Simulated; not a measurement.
# HoClSe4Bi2, r2SCAN: a self-consistent calculation at fixed positions

Program: an electronic-structure code (development build), plane waves with its own PAW datasets. The cell is a known structure type with other elements put in, then strained and with its atoms displaced. It was generated, and needn't be a real material.

## Input

Lengths are in Å, energies in eV and positions fractional. Keys for the starting density, mixing and convergence are left out.

```yaml
crystal:
  lattice:
    - [4.439942, -0.028414, -0.021496]
    - [-0.028414, 4.394081, -0.0821]
    - [-0.049618, -0.189505, 10.16047]
  atoms:
    - { symbol: Ho, position: [0.991702, 0.008137, 0.003471], spin: 4.0 }
    - { symbol: Cl, position: [0.975337, 0.996843, 0.496632] }
    - { symbol: Se, position: [0.50601, 0.998226, 0.859772] }
    - { symbol: Se, position: [0.98435, 0.496039, 0.848333] }
    - { symbol: Se, position: [0.530588, 0.002883, 0.149677] }
    - { symbol: Se, position: [0.013373, 0.537282, 0.146268] }
    - { symbol: Bi, position: [0.487138, 0.495981, 0.739264] }
    - { symbol: Bi, position: [0.458806, 0.528718, 0.293951] }
kpoints:
  mp_grid: { grid: [4, 4, 2], shift: [0.0, 0.5, 0.0] }
magnetization:
  spin_polarized: true
scf:
  occupations: { method: gaussian, width: 0.0113 }
hamiltonian:
  pseudopotentials: { kind: paw }
  xc: r2scan
basis:
  ecutwfc: 500
```

## Result

- Free energy: -59151.6755 eV per cell, -7393.9594 eV per atom (its zero depends on the PAW datasets)
- Energy extrapolated to zero smearing: -59151.6752 eV per cell
- Valence electrons: 122
- k-points at the start of the run: 16
- Spin: collinear
- Total spin moment of the cell: about 3.9 μB

Electrons near each atom are the smooth valence density's integral over a sphere (radii in Å: Ho 1.40, Cl 1.28, Se 1.40, Bi 1.40). The spheres may overlap, only waves up to 11 Å⁻¹ are summed, and the values aren't ionic charges. The spin moments are the program's own, from other spheres that don't overlap.

| Atom | Electrons | Spin moment, μB |
|---|---|---|
| Ho 1 | 19.29 | 3.84 |
| Cl 2 | 6.13 | 0.00 |
| Se 3 | 15.58 | -0.01 |
| Se 4 | 15.58 | -0.01 |
| Se 5 | 15.42 | 0.01 |
| Se 6 | 15.48 | 0.01 |
| Bi 7 | 13.05 | -0.01 |
| Bi 8 | 12.81 | 0.00 |

Long-wave Fourier components of the smooth valence density, as its integral over the cell times exp(-iG·r), in electrons:

| h k l | d, Å | Re | Im |
|---|---|---|---|
| 0 0 1 | 10.155 | 45.6 | -0.32 |
| 0 0 2 | 5.077 | -13.1 | 4.03 |
| 1 0 0 | 4.439 | 1.04 | 1.31 |
| 0 1 0 | 4.391 | 1.12 | 3.53 |
| 0 1 -1 | 4.087 | 11.0 | 2.19 |
| 1 0 -1 | 4.083 | 16.0 | 3.24 |
| 1 0 1 | 4.053 | 12.2 | 2.02 |
| 0 1 1 | 3.977 | 19.4 | -1.78 |
| 0 0 3 | 3.385 | -25.2 | -3.08 |
| 0 1 -2 | 3.385 | 34.2 | 1.14 |
| 1 0 -2 | 3.359 | 32.6 | 7.56 |
| 1 0 2 | 3.325 | 33.6 | -1.41 |
| 0 1 2 | 3.262 | 36.5 | -5.69 |
| 1 -1 0 | 3.143 | -11.6 | 5.90 |

This state isn't known to be the ground state. An open f shell has many self-consistent states, and a run often ends in a higher one.
